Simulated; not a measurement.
# F6KRb2Bi, r2SCAN: a self-consistent calculation at fixed positions

Program: an electronic-structure code (development build), plane waves with its own PAW datasets. The cell is strained, with displaced atoms. It was generated, and needn't be a real material.

## Input

Lengths are in Å, energies in eV and positions fractional. Keys for the starting density, mixing and convergence are left out.

```yaml
crystal:
  lattice:
    - [-0.12998, 4.747724, 4.826612]
    - [4.507642, -0.022657, 4.719289]
    - [4.481954, 4.614713, 0.003031]
  atoms:
    - { symbol: F, position: [0.77016, 0.2383, 0.240045] }
    - { symbol: F, position: [0.239819, 0.759979, 0.219524] }
    - { symbol: F, position: [0.22943, 0.762557, 0.777242] }
    - { symbol: F, position: [0.773231, 0.227346, 0.770398] }
    - { symbol: F, position: [0.222945, 0.235895, 0.771126] }
    - { symbol: F, position: [0.768592, 0.768093, 0.242931] }
    - { symbol: K, position: [0.509872, 0.501918, 0.496785] }
    - { symbol: Rb, position: [0.247811, 0.246855, 0.251468] }
    - { symbol: Rb, position: [0.753829, 0.758211, 0.754816] }
    - { symbol: Bi, position: [0.999163, 0.981488, 0.008205] }
kpoints:
  mp_grid: { grid: [3, 4, 4], shift: [0.0, 0.0, 0.0] }
magnetization:
  spin_polarized: false
scf:
  occupations: { method: fermi_dirac }
  lower_state_search: "off"
hamiltonian:
  pseudopotentials: { kind: paw }
  xc: r2scan
basis:
  ecutwfc: 500
```

## Result

- Free energy: -25378.0884 eV per cell, -2537.8088 eV per atom (its zero depends on the PAW datasets)
- Energy extrapolated to zero smearing: -25378.0884 eV per cell
- Valence electrons: 84
- k-points at the start of the run: 26
- Spin: not polarised

Electrons near each atom are the smooth valence density's integral over a sphere (radii in Å: F 0.96, K 1.40, Rb 1.40, Bi 1.40). The spheres may overlap, only waves up to 11 Å⁻¹ are summed, and the values aren't ionic charges.

| Atom | Electrons |
|---|---|
| F 1 | 6.74 |
| F 2 | 6.75 |
| F 3 | 6.77 |
| F 4 | 6.74 |
| F 5 | 6.71 |
| F 6 | 6.75 |
| K 7 | 7.93 |
| Rb 8 | 7.43 |
| Rb 9 | 7.43 |
| Bi 10 | 12.90 |

Long-wave Fourier components of the smooth valence density, as its integral over the cell times exp(-iG·r), in electrons:

| h k l | d, Å | Re | Im |
|---|---|---|---|
| 1 0 0 | 5.538 | 9.77 | 0.53 |
| 0 1 0 | 5.374 | 8.51 | 1.33 |
| 1 1 1 | 5.333 | 8.58 | 1.09 |
| 0 0 1 | 5.331 | 9.35 | -0.80 |
| 1 1 0 | 4.770 | 18.7 | 0.86 |
| 1 0 1 | 4.690 | 18.7 | -1.27 |
| 0 1 1 | 4.557 | 18.4 | 2.07 |
| 2 1 1 | 3.383 | 12.9 | -0.92 |
| 1 0 -1 | 3.331 | 12.5 | -2.10 |
| 1 -1 0 | 3.324 | 12.3 | 0.25 |
| 0 1 -1 | 3.307 | 12.3 | 1.43 |
| 1 2 1 | 3.260 | 11.8 | 2.63 |
| 1 1 2 | 3.215 | 12.1 | -0.89 |
| 2 1 0 | 2.905 | 1.06 | 1.46 |

This state isn't known to be the ground state.
